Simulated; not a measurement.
# ErRh3Ga2, a composed functional: a self-consistent calculation at fixed positions

Program: an electronic-structure code (development build), plane waves with its own PAW datasets. The cell is a known structure type with other elements put in, then strained and with its atoms displaced. It was generated, and needn't be a real material.

## Input

Lengths are in Å, energies in eV and positions fractional. Keys for the starting density, mixing and convergence are left out.

```yaml
crystal:
  lattice:
    - [2.952644, 5.080994, -0.063034]
    - [2.936569, -5.071683, 0.030018]
    - [0.039879, 0.031187, -3.457723]
  atoms:
    - { symbol: Er, position: [0.01373, 0.011497, 0.998798] }
    - { symbol: Rh, position: [0.545501, 0.493403, 0.47553] }
    - { symbol: Rh, position: [0.539255, 0.034454, 0.499155] }
    - { symbol: Rh, position: [0.021226, 0.533993, 0.506565] }
    - { symbol: Ga, position: [0.353895, 0.659431, 0.933931] }
    - { symbol: Ga, position: [0.673975, 0.320966, 0.964791] }
kpoints:
  mp_grid: { grid: [4, 4, 5], shift: [0.5, 0.5, 0.0] }
magnetization:
  spin_polarized: false
scf:
  occupations: { method: fermi_dirac }
  lower_state_search: "off"
hamiltonian:
  pseudopotentials: { kind: paw }
  xc: { exchange: { rpw86: 0.13, rpbe: 0.87 }, correlation: lda }
basis:
  ecutwfc: 420
```

## Result

- Free energy: -39234.9989 eV per cell, -6539.1665 eV per atom (its zero depends on the PAW datasets)
- Energy extrapolated to zero smearing: -39234.6669 eV per cell
- Valence electrons: 99
- k-points at the start of the run: 40
- Spin: not polarised

Electrons near each atom are the smooth valence density's integral over a sphere (radii in Å: Er 1.40, Rh 1.40, Ga 1.40). The spheres may overlap, only waves up to 11 Å⁻¹ are summed, and the values aren't ionic charges.

| Atom | Electrons |
|---|---|
| Er 1 | 19.91 |
| Rh 2 | 16.58 |
| Rh 3 | 16.60 |
| Rh 4 | 16.49 |
| Ga 5 | 12.55 |
| Ga 6 | 13.15 |

Long-wave Fourier components of the smooth valence density, as its integral over the cell times exp(-iG·r), in electrons:

| h k l | d, Å | Re | Im |
|---|---|---|---|
| 1 0 0 | 5.100 | -7.05 | 5.14 |
| 0 1 0 | 5.087 | -6.82 | -2.66 |
| 1 -1 0 | 5.076 | -7.21 | -4.02 |
| 0 0 1 | 3.457 | -1.54 | 4.88 |
| 1 1 0 | 2.944 | 22.9 | 3.15 |
| 2 -1 0 | 2.938 | 22.6 | -1.82 |
| 1 -2 0 | 2.930 | 21.7 | 1.96 |
| 1 0 1 | 2.894 | 16.6 | -5.02 |
| 1 -1 1 | 2.882 | 14.9 | 0.12 |
| 0 1 1 | 2.867 | 14.8 | -3.09 |
| 0 1 -1 | 2.852 | 17.6 | 0.04 |
| 1 -1 -1 | 2.833 | 19.2 | 8.48 |
| 1 0 -1 | 2.830 | 13.0 | -3.00 |
| 2 0 0 | 2.550 | 30.6 | -12.8 |

This state isn't known to be the ground state.
